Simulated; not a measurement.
# Pb2Cr4Se7S, LDA: a self-consistent calculation at fixed positions

Program: an electronic-structure code (development build), plane waves with its own PAW datasets. The cell is a crystal's, with a point defect. It was generated, and needn't be a real material.

## Input

Lengths are in Å, energies in eV and positions fractional. Keys for the starting density, mixing and convergence are left out.

```yaml
crystal:
  lattice:
    - [-0.036144, 5.55703, 5.440237]
    - [5.569625, -0.132327, 5.53642]
    - [5.593286, 5.676874, -0.155988]
  atoms:
    - { symbol: Pb, position: [0.009994, 0.009898, 0.98795] }
    - { symbol: Pb, position: [0.259006, 0.26043, 0.223947] }
    - { symbol: Cr, position: [0.607904, 0.629992, 0.622668], spin: 3.0 }
    - { symbol: Cr, position: [0.112648, 0.627388, 0.62686], spin: 3.0 }
    - { symbol: Cr, position: [0.616988, 0.623224, 0.142013], spin: 3.0 }
    - { symbol: Cr, position: [0.639777, 0.131126, 0.589549], spin: 3.0 }
    - { symbol: Se, position: [0.39496, 0.392322, 0.40338] }
    - { symbol: Se, position: [0.413466, 0.859425, 0.874173] }
    - { symbol: S, position: [0.398359, 0.385837, 0.834409] }
    - { symbol: Se, position: [0.823144, 0.428928, 0.871042] }
    - { symbol: Se, position: [0.823122, 0.393864, 0.39133] }
    - { symbol: Se, position: [0.859868, 0.839024, 0.895253] }
    - { symbol: Se, position: [0.397165, 0.835704, 0.381732] }
    - { symbol: Se, position: [0.849613, 0.866233, 0.409591] }
kpoints:
  mp_grid: { grid: [3, 3, 3], shift: [0.0, 0.0, 0.0] }
magnetization:
  spin_polarized: true
scf:
  occupations: { method: fermi_dirac, width: 0.0771 }
hamiltonian:
  pseudopotentials: { kind: paw }
  xc: lda
total_charge: -1
basis:
  ecutwfc: 420
```

## Result

- Free energy: -75043.1125 eV per cell, -5360.2223 eV per atom (its zero depends on the PAW datasets)
- Energy extrapolated to zero smearing: -75043.0451 eV per cell
- Valence electrons: 203
- k-points at the start of the run: 14
- Spin: collinear

Electrons near each atom are the smooth valence density's integral over a sphere (radii in Å: Pb 1.40, Cr 1.40, Se 1.40, S 1.32). The spheres may overlap, only waves up to 11 Å⁻¹ are summed, and the values aren't ionic charges. The spin moments are the program's own, from other spheres that don't overlap.

| Atom | Electrons | Spin moment, μB |
|---|---|---|
| Pb 1 | 12.13 | -0.02 |
| Pb 2 | 12.04 | 0.00 |
| Cr 3 | 13.11 | 3.02 |
| Cr 4 | 12.94 | 3.27 |
| Cr 5 | 13.21 | 2.95 |
| Cr 6 | 13.08 | 3.09 |
| Se 7 | 15.10 | -0.10 |
| Se 8 | 15.05 | -0.11 |
| S 9 | 5.25 | -0.10 |
| Se 10 | 15.02 | -0.12 |
| Se 11 | 15.09 | -0.10 |
| Se 12 | 15.06 | -0.09 |
| Se 13 | 15.06 | -0.09 |
| Se 14 | 15.05 | -0.11 |

Long-wave Fourier components of the smooth valence density, as its integral over the cell times exp(-iG·r), in electrons:

| h k l | d, Å | Re | Im |
|---|---|---|---|
| 0 0 1 | 6.599 | -18.7 | 2.92 |
| 0 1 0 | 6.561 | -12.4 | 24.5 |
| 1 0 0 | 6.415 | -15.4 | 26.2 |
| 1 1 1 | 6.359 | -9.68 | -21.9 |
| 1 0 1 | 5.679 | 4.95 | 7.53 |
| 0 1 1 | 5.599 | -0.17 | 8.32 |
| 1 1 0 | 5.562 | 1.56 | -10.5 |
| 0 1 -1 | 4.066 | 29.3 | 2.51 |
| 1 -1 0 | 3.992 | 15.3 | -3.52 |
| 1 1 2 | 3.982 | 29.7 | 13.5 |
| 1 0 -1 | 3.967 | 28.7 | -7.76 |
| 1 2 1 | 3.925 | 13.8 | -1.31 |
| 2 1 1 | 3.887 | 13.3 | 2.41 |
| 1 0 2 | 3.458 | 4.28 | 23.9 |

This state isn't known to be the ground state.
